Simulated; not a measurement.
# Pr3Zr3Na3, PBE +U: a self-consistent calculation at fixed positions

Program: an electronic-structure code (development build), plane waves with its own PAW datasets. The cell is a known structure type with other elements put in, at an estimated volume. It was generated, and needn't be a real material.

## Input

Lengths are in Å, energies in eV and positions fractional. Keys for the starting density, mixing and convergence are left out.

```yaml
crystal:
  lattice:
    - [3.85834308, 6.68284282, 0.0]
    - [-3.85834308, 6.68284282, 0.0]
    - [0.0, 0.0, 4.5192238]
  atoms:
    - { symbol: Pr, position: [0.58365, 0.41635, 0.5], spin: 2.0 }
    - { symbol: Pr, position: [0.41635, 0.0, 0.5], spin: -2.0 }
    - { symbol: Pr, position: [0.0, 0.58365, 0.5], spin: 2.0 }
    - { symbol: Zr, position: [0.0, 0.0, 0.5], spin: 0.0 }
    - { symbol: Zr, position: [0.33333, 0.33334, 0.0], spin: 0.0 }
    - { symbol: Zr, position: [0.66667, 0.66666, 0.0], spin: 0.0 }
    - { symbol: Na, position: [0.24098, 0.75902, 0.0], spin: 0.0 }
    - { symbol: Na, position: [0.75902, 0.0, 0.0], spin: 0.0 }
    - { symbol: Na, position: [0.0, 0.24098, 0.0], spin: 0.0 }
kpoints:
  mp_grid: { grid: [3, 3, 4], shift: [0.0, 0.0, 0.0] }
magnetization:
  spin_polarized: true
scf:
  occupations: { method: fermi_dirac }
hamiltonian:
  pseudopotentials: { kind: paw }
  xc: pbe
  hubbard:
    projectors: atomic
    sites: [{ species: Pr, l: f, u: 4.03, j: 0.46 }]
basis:
  ecutwfc: 420
```

## Result

- Free energy: -37805.8666 eV per cell, -4200.6518 eV per atom (its zero depends on the PAW datasets)
- Energy extrapolated to zero smearing: -37805.6553 eV per cell
- Valence electrons: 102
- k-points at the start of the run: 19 (the crystal's symmetry wasn't imposed)
- Spin: collinear
- Total spin moment of the cell: about 2.7 μB

Electrons near each atom are the smooth valence density's integral over a sphere (radii in Å: Pr 1.40, Zr 1.40, Na 1.40). The spheres may overlap, only waves up to 11 Å⁻¹ are summed, and the values aren't ionic charges. The spin moments are the program's own, from other spheres that don't overlap.

| Atom | Electrons | Spin moment, μB |
|---|---|---|
| Pr 1 | 10.50 | 2.14 |
| Pr 2 | 10.50 | -2.18 |
| Pr 3 | 10.50 | 2.14 |
| Zr 4 | 10.06 | 0.19 |
| Zr 5 | 10.07 | 0.04 |
| Zr 6 | 10.07 | 0.04 |
| Na 7 | 8.58 | 0.00 |
| Na 8 | 8.58 | 0.01 |
| Na 9 | 8.58 | 0.00 |

Long-wave Fourier components of the smooth valence density, as its integral over the cell times exp(-iG·r), in electrons:

| h k l | d, Å | Re | Im |
|---|---|---|---|
| 0 1 0 | 6.683 | 1.39 | 0.00 |
| 1 0 0 | 6.683 | 1.39 | 0.00 |
| 1 1 0 | 6.683 | 1.39 | 0.00 |
| 0 0 1 | 4.519 | 5.54 | 0.00 |
| 1 -1 0 | 3.858 | 6.96 | -0.29 |
| 1 2 0 | 3.858 | 6.96 | -0.29 |
| 2 1 0 | 3.858 | 6.96 | 0.29 |
| 0 1 1 | 3.744 | -1.31 | 0.00 |
| 0 1 -1 | 3.744 | -1.31 | 0.00 |
| 1 0 1 | 3.744 | -1.30 | 0.00 |
| 1 0 -1 | 3.744 | -1.30 | 0.00 |
| 1 1 1 | 3.744 | -1.30 | 0.00 |
| 1 1 -1 | 3.744 | -1.30 | 0.00 |
| 0 2 0 | 3.341 | 5.90 | 0.00 |

This state isn't known to be the ground state. An open f shell has many self-consistent states, and a run often ends in a higher one.
